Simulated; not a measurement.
# CeBrF2, r2SCAN: a self-consistent calculation at fixed positions

Program: an electronic-structure code (development build), plane waves with its own PAW datasets. The system is an isolated atom, molecule or cluster in a periodic box.

## Input

Lengths are in Å, energies in eV and positions fractional. Keys for the starting density, mixing and convergence are left out.

```yaml
crystal:
  lattice:
    - [14.187342, 0.0, 0.0]
    - [0.0, 12.146377, 0.0]
    - [0.0, 0.0, 13.38599]
  atoms:
    - { symbol: Ce, position: [0.49305187, 0.472089218, 0.530179503], spin: 1 }
    - { symbol: Br, position: [0.653978558, 0.595836296, 0.633263977] }
    - { symbol: F, position: [0.509125532, 0.404163704, 0.366736023] }
    - { symbol: F, position: [0.346021442, 0.445340793, 0.615450804] }
kpoints:
  mp_grid: { grid: [1, 1, 1], shift: [0.0, 0.0, 0.0] }
magnetization:
  spin_polarized: true
scf:
  occupations: { method: cold, width: 0.1244 }
hamiltonian:
  pseudopotentials: { kind: paw }
  xc: r2scan
basis:
  ecutwfc: 500
```

## Result

- Free energy: -11005.9353 eV per cell, -2751.4838 eV per atom (its zero depends on the PAW datasets)
- Energy extrapolated to zero smearing: -11005.9353 eV per cell
- Valence electrons: 33
- k-points at the start of the run: 1
- Spin: collinear
- Total spin moment of the cell: about 1.0 μB

Electrons near each atom are the smooth valence density's integral over a sphere (radii in Å: Ce 1.40, Br 1.40, F 0.96). The spheres may overlap, only waves up to 11 Å⁻¹ are summed, and the values aren't ionic charges. The spin moments are the program's own, from other spheres that don't overlap.

| Atom | Electrons | Spin moment, μB |
|---|---|---|
| Ce 1 | 9.10 | 0.98 |
| Br 2 | 6.02 | -0.03 |
| F 3 | 6.65 | -0.02 |
| F 4 | 6.64 | -0.02 |

Long-wave Fourier components of the smooth valence density, as its integral over the cell times exp(-iG·r), in electrons:

| h k l | d, Å | Re | Im |
|---|---|---|---|
| 1 0 0 | 14.187 | -25.8 | -0.22 |
| 0 0 1 | 13.386 | -25.1 | 6.60 |
| 0 1 0 | 12.146 | -28.7 | -4.41 |
| 1 0 1 | 9.736 | 20.3 | -1.24 |
| 1 0 -1 | 9.736 | 19.8 | 2.91 |
| 1 1 0 | 9.227 | 17.5 | 6.05 |
| 1 -1 0 | 9.227 | 27.5 | -3.86 |
| 0 1 1 | 8.995 | 18.1 | -2.35 |
| 0 1 -1 | 8.995 | 26.0 | 9.66 |
| 1 1 1 | 7.597 | -11.7 | -6.77 |
| 1 1 -1 | 7.597 | -16.9 | -3.71 |
| 1 -1 1 | 7.597 | -25.3 | 8.38 |
| 1 -1 -1 | 7.597 | -17.0 | -3.30 |
| 2 0 0 | 7.094 | 11.3 | 0.65 |

This state isn't known to be the ground state.
